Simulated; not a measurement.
# Cl6ThCs2, PBE with spin-orbit coupling: a self-consistent calculation at fixed positions

Program: an electronic-structure code (development build), plane waves with its own PAW datasets. The cell is a known structure type with other elements put in, at an estimated volume. It was generated, and needn't be a real material.

## Input

Lengths are in Å, energies in eV and positions fractional. Keys for the starting density, mixing and convergence are left out.

```yaml
crystal:
  lattice:
    - [7.433577, 0.0, 0.0]
    - [-3.716789, 6.437667, 0.0]
    - [0.0, 0.0, 6.026685]
  atoms:
    - { symbol: Cl, position: [0.17, 0.83, 0.25] }
    - { symbol: Cl, position: [0.17, 0.34, 0.25] }
    - { symbol: Cl, position: [0.66, 0.83, 0.25] }
    - { symbol: Cl, position: [0.83, 0.17, 0.75] }
    - { symbol: Cl, position: [0.34, 0.17, 0.75] }
    - { symbol: Cl, position: [0.83, 0.66, 0.75] }
    - { symbol: Th, position: [0.0, 0.0, 0.0] }
    - { symbol: Cs, position: [0.6667, 0.3333, 0.25] }
    - { symbol: Cs, position: [0.3333, 0.6667, 0.75] }
kpoints:
  mp_grid: { grid: [3, 3, 3], shift: [0.0, 0.0, 0.0] }
magnetization:
  noncollinear: true
  spin_orbit: true
scf:
  occupations: { method: fermi_dirac }
hamiltonian:
  pseudopotentials: { kind: paw_fr }
  xc: pbe
basis:
  ecutwfc: 420
```

## Result

- Free energy: -31153.4828 eV per cell, -3461.4981 eV per atom (its zero depends on the PAW datasets)
- Energy extrapolated to zero smearing: -31153.4828 eV per cell
- Valence electrons: 72
- k-points at the start of the run: 10
- Spin: spinor wavefunctions, with every site's spin moment under 0.01 μB

Electrons near each atom are the smooth valence density's integral over a sphere (radii in Å: Cl 1.28, Th 1.40, Cs 1.40). The spheres may overlap, only waves up to 11 Å⁻¹ are summed, and the values aren't ionic charges.

| Atom | Electrons |
|---|---|
| Cl 1 | 6.25 |
| Cl 2 | 6.25 |
| Cl 3 | 6.25 |
| Cl 4 | 6.25 |
| Cl 5 | 6.25 |
| Cl 6 | 6.25 |
| Th 7 | 8.57 |
| Cs 8 | 6.68 |
| Cs 9 | 6.68 |

Long-wave Fourier components of the smooth valence density, as its integral over the cell times exp(-iG·r), in electrons:

| h k l | d, Å | Re | Im |
|---|---|---|---|
| 1 -1 0 | 6.438 | 7.38 | 0.00 |
| 0 1 0 | 6.438 | 7.38 | 0.00 |
| 1 0 0 | 6.438 | 7.38 | 0.00 |
| 0 0 1 | 6.027 | 8.61 | 0.00 |
| 1 -1 1 | 4.400 | 7.05 | 0.00 |
| 1 -1 -1 | 4.400 | 6.20 | 0.00 |
| 0 1 1 | 4.400 | 7.05 | 0.00 |
| 0 1 -1 | 4.400 | 6.20 | 0.00 |
| 1 0 1 | 4.400 | 6.20 | 0.00 |
| 1 0 -1 | 4.400 | 7.05 | 0.00 |
| 2 -1 0 | 3.717 | 4.93 | 0.00 |
| 1 -2 0 | 3.717 | 4.93 | 0.00 |
| 1 1 0 | 3.717 | 4.93 | 0.00 |
| 2 -2 0 | 3.219 | -10.7 | 0.00 |

This state isn't known to be the ground state.
